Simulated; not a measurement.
# Ho8S8, PBE: a self-consistent calculation at fixed positions

Program: an electronic-structure code (development build), plane waves with its own PAW datasets. The cell is a slab in vacuum. It was generated, and needn't be a real material.

## Input

Lengths are in Å, energies in eV and positions fractional. Keys for the starting density, mixing and convergence are left out.

```yaml
crystal:
  lattice:
    - [3.792392, 0.0, 0.0]
    - [-0.105662, -3.761365, 0.0]
    - [0.0, 0.0, 30.623239]
  atoms:
    - { symbol: Ho, position: [0.269675, 0.722758, 0.04857] }
    - { symbol: Ho, position: [0.658013, 0.175816, 0.129865] }
    - { symbol: Ho, position: [0.205791, 0.663657, 0.214841] }
    - { symbol: Ho, position: [0.623468, 0.103236, 0.312847] }
    - { symbol: Ho, position: [0.049293, 0.579526, 0.397732] }
    - { symbol: Ho, position: [0.649467, 0.013316, 0.487125] }
    - { symbol: Ho, position: [0.085149, 0.44496, 0.578288] }
    - { symbol: Ho, position: [0.58079, 0.992457, 0.661141] }
    - { symbol: S, position: [0.686682, 0.180783, 0.043576] }
    - { symbol: S, position: [0.285934, 0.645059, 0.129879] }
    - { symbol: S, position: [0.705758, 0.125798, 0.221525] }
    - { symbol: S, position: [0.206264, 0.582571, 0.308938] }
    - { symbol: S, position: [0.669849, 0.027798, 0.397287] }
    - { symbol: S, position: [0.106338, 0.491305, 0.481161] }
    - { symbol: S, position: [0.577907, 0.028876, 0.578474] }
    - { symbol: S, position: [0.117797, 0.469641, 0.653791] }
kpoints:
  mp_grid: { grid: [5, 5, 1], shift: [0.5, 0.0, 0.0] }
magnetization:
  spin_polarized: false
scf:
  occupations: { method: fermi_dirac }
  lower_state_search: "off"
hamiltonian:
  pseudopotentials: { kind: paw }
  xc: pbe
basis:
  ecutwfc: 420
```

## Result

- Free energy: -97780.0865 eV per cell, -6111.2554 eV per atom (its zero depends on the PAW datasets)
- Energy extrapolated to zero smearing: -97777.6234 eV per cell
- Valence electrons: 216
- k-points at the start of the run: 13
- Spin: not polarised

Electrons near each atom are the smooth valence density's integral over a sphere (radii in Å: Ho 1.40, S 1.32). The spheres may overlap, only waves up to 11 Å⁻¹ are summed, and the values aren't ionic charges.

| Atom | Electrons |
|---|---|
| Ho 1 | 19.29 |
| Ho 2 | 19.38 |
| Ho 3 | 19.16 |
| Ho 4 | 19.23 |
| Ho 5 | 19.39 |
| Ho 6 | 19.16 |
| Ho 7 | 19.38 |
| Ho 8 | 19.20 |
| S 9 | 5.63 |
| S 10 | 5.82 |
| S 11 | 5.56 |
| S 12 | 5.61 |
| S 13 | 5.77 |
| S 14 | 5.60 |
| S 15 | 5.68 |
| S 16 | 5.69 |

Long-wave Fourier components of the smooth valence density, as its integral over the cell times exp(-iG·r), in electrons:

| h k l | d, Å | Re | Im |
|---|---|---|---|
| 0 0 1 | 30.623 | -46.8 | -61.7 |
| 0 0 2 | 15.312 | 14.3 | -49.4 |
| 0 0 3 | 10.208 | 12.0 | -7.52 |
| 0 0 4 | 7.656 | -22.1 | -8.25 |
| 0 0 5 | 6.125 | 0.18 | -23.2 |
| 0 0 6 | 5.104 | 9.91 | -6.63 |
| 0 0 7 | 4.375 | -13.3 | -8.05 |
| 0 0 8 | 3.828 | -11.4 | -9.44 |
| 1 0 0 | 3.791 | -13.6 | 1.01 |
| 1 0 1 | 3.762 | -15.3 | -14.5 |
| 1 0 -1 | 3.762 | -9.80 | -18.8 |
| 0 1 0 | 3.761 | 10.1 | 3.41 |
| 0 1 1 | 3.733 | 3.05 | 14.3 |
| 0 1 -1 | 3.733 | -8.72 | 6.66 |

This state isn't known to be the ground state.
